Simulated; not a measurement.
# Ga2LuNi, a composed functional: a self-consistent calculation at fixed positions

Program: an electronic-structure code (development build), plane waves with its own PAW datasets. The cell is a known structure type with other elements put in, then strained and with its atoms displaced. It was generated, and needn't be a real material.

## Input

Lengths are in Å, energies in eV and positions fractional. Keys for the starting density, mixing and convergence are left out.

```yaml
crystal:
  lattice:
    - [-0.012623, 2.992183, 2.996416]
    - [3.00534, -0.020061, 3.003854]
    - [3.010331, 3.004611, -0.025051]
  atoms:
    - { symbol: Ga, position: [0.215665, 0.284674, 0.249107] }
    - { symbol: Ga, position: [0.726732, 0.732559, 0.770707] }
    - { symbol: Lu, position: [0.506929, 0.504123, 0.512428] }
    - { symbol: Ni, position: [0.995308, 0.022327, 0.975732] }
kpoints:
  mp_grid: { grid: [3, 3, 3], shift: [0, 0, 0] }
magnetization:
  spin_polarized: false
scf:
  occupations: { method: cold, width: 0.2962 }
hamiltonian:
  pseudopotentials: { kind: paw }
  xc: { preset: r2scan0, exx: 0.052 }
basis:
  ecutwfc: 500
```

## Result

The hybrid ran on the mesh above. Its free energy and density were then corrected to a 5×5×5 mesh, by adding the change that an r2SCAN run showed between the two meshes.

- Free energy: -28167.7963 eV per cell, -7041.9491 eV per atom (its zero depends on the PAW datasets)
- Valence electrons: 69
- k-points at the start of the run: 14
- Spin: not polarised

Electrons near each atom are the smooth valence density's integral over a sphere (radii in Å: Ga 1.40, Lu 1.40, Ni 1.38). The spheres may overlap, only waves up to 11 Å⁻¹ are summed, and the values aren't ionic charges.

| Atom | Electrons |
|---|---|
| Ga 1 | 12.60 |
| Ga 2 | 12.61 |
| Lu 3 | 23.53 |
| Ni 4 | 17.98 |

Long-wave Fourier components of the smooth valence density, as its integral over the cell times exp(-iG·r), in electrons:

| h k l | d, Å | Re | Im |
|---|---|---|---|
| 0 0 1 | 3.494 | -2.86 | 3.63 |
| 0 1 0 | 3.486 | -7.41 | -1.40 |
| 1 0 0 | 3.475 | -3.36 | 1.39 |
| 1 1 1 | 3.455 | -2.64 | 3.45 |
| 0 1 1 | 3.014 | 12.8 | 0.49 |
| 1 1 0 | 3.013 | 12.9 | -5.03 |
| 1 0 1 | 3.008 | 12.6 | -1.79 |
| 0 1 -1 | 2.140 | 38.1 | -2.40 |
| 1 0 -1 | 2.137 | 38.4 | 2.61 |
| 1 -1 0 | 2.132 | 38.0 | 4.96 |
| 1 1 2 | 2.127 | 38.2 | -0.78 |
| 1 2 1 | 2.124 | 38.1 | -3.22 |
| 2 1 1 | 2.117 | 37.9 | 1.81 |
| 1 1 -1 | 1.824 | -4.50 | -3.08 |

This state isn't known to be the ground state.
